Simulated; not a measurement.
# Se4PtNb2, PBE0: a self-consistent calculation at fixed positions

Program: an electronic-structure code (development build), plane waves with its own PAW datasets. The cell is a known structure type with other elements put in, then strained and with its atoms displaced. It was generated, and needn't be a real material.

## Input

Lengths are in Å, energies in eV and positions fractional. Keys for the starting density, mixing and convergence are left out.

```yaml
crystal:
  lattice:
    - [0.078677, 3.672486, -0.012059]
    - [4.083696, -1.765453, 5.541957]
    - [3.068924, 0.087762, -5.473943]
  atoms:
    - { symbol: Se, position: [0.611517, 0.282602, 0.997077] }
    - { symbol: Se, position: [0.355982, 0.744366, 0.068184] }
    - { symbol: Pt, position: [0.00832, 0.013456, 0.959082] }
    - { symbol: Se, position: [0.903722, 0.803759, 0.569582] }
    - { symbol: Se, position: [0.133725, 0.177844, 0.415984] }
    - { symbol: Nb, position: [0.241573, 0.514444, 0.30068] }
    - { symbol: Nb, position: [0.733692, 0.497391, 0.687452] }
kpoints:
  mp_grid: { grid: [4, 2, 2], shift: [0, 0, 0] }
magnetization:
  spin_polarized: false
scf:
  occupations: { method: fermi_dirac, width: 0.0344 }
hamiltonian:
  pseudopotentials: { kind: paw }
  xc: pbe0
basis:
  ecutwfc: 420
```

## Result

The hybrid ran on the mesh above. Its free energy and density were then corrected to a 5×3×3 mesh, by adding the change that a PBE run showed between the two meshes.

- Free energy: -43514.8825 eV per cell, -6216.4118 eV per atom (its zero depends on the PAW datasets)
- Valence electrons: 108
- k-points at the start of the run: 12
- Spin: not polarised

Electrons near each atom are the smooth valence density's integral over a sphere (radii in Å: Se 1.40, Pt 1.40, Nb 1.40). The spheres may overlap, only waves up to 11 Å⁻¹ are summed, and the values aren't ionic charges.

| Atom | Electrons |
|---|---|
| Se 1 | 15.23 |
| Se 2 | 15.02 |
| Pt 3 | 17.13 |
| Se 4 | 15.39 |
| Se 5 | 15.04 |
| Nb 6 | 11.26 |
| Nb 7 | 11.06 |

Long-wave Fourier components of the smooth valence density, as its integral over the cell times exp(-iG·r), in electrons:

| h k l | d, Å | Re | Im |
|---|---|---|---|
| 0 1 0 | 6.301 | 1.71 | 0.41 |
| 0 0 1 | 5.728 | 9.52 | -3.10 |
| 0 1 -1 | 5.500 | 13.7 | -6.66 |
| 0 1 1 | 3.574 | 2.64 | -0.40 |
| 1 0 0 | 3.557 | 13.2 | -4.53 |
| 1 -1 0 | 3.491 | 18.1 | -6.08 |
| 0 2 -1 | 3.410 | 8.47 | -3.66 |
| 1 -1 1 | 3.202 | 1.16 | 7.30 |
| 0 2 0 | 3.150 | -12.0 | -1.12 |
| 0 1 -2 | 3.133 | -3.27 | -11.1 |
| 1 0 -1 | 3.132 | 5.09 | -5.17 |
| 1 0 1 | 2.922 | -40.1 | 4.11 |
| 0 0 2 | 2.864 | 29.0 | -2.07 |
| 1 1 0 | 2.812 | 21.0 | -0.63 |

This state isn't known to be the ground state.
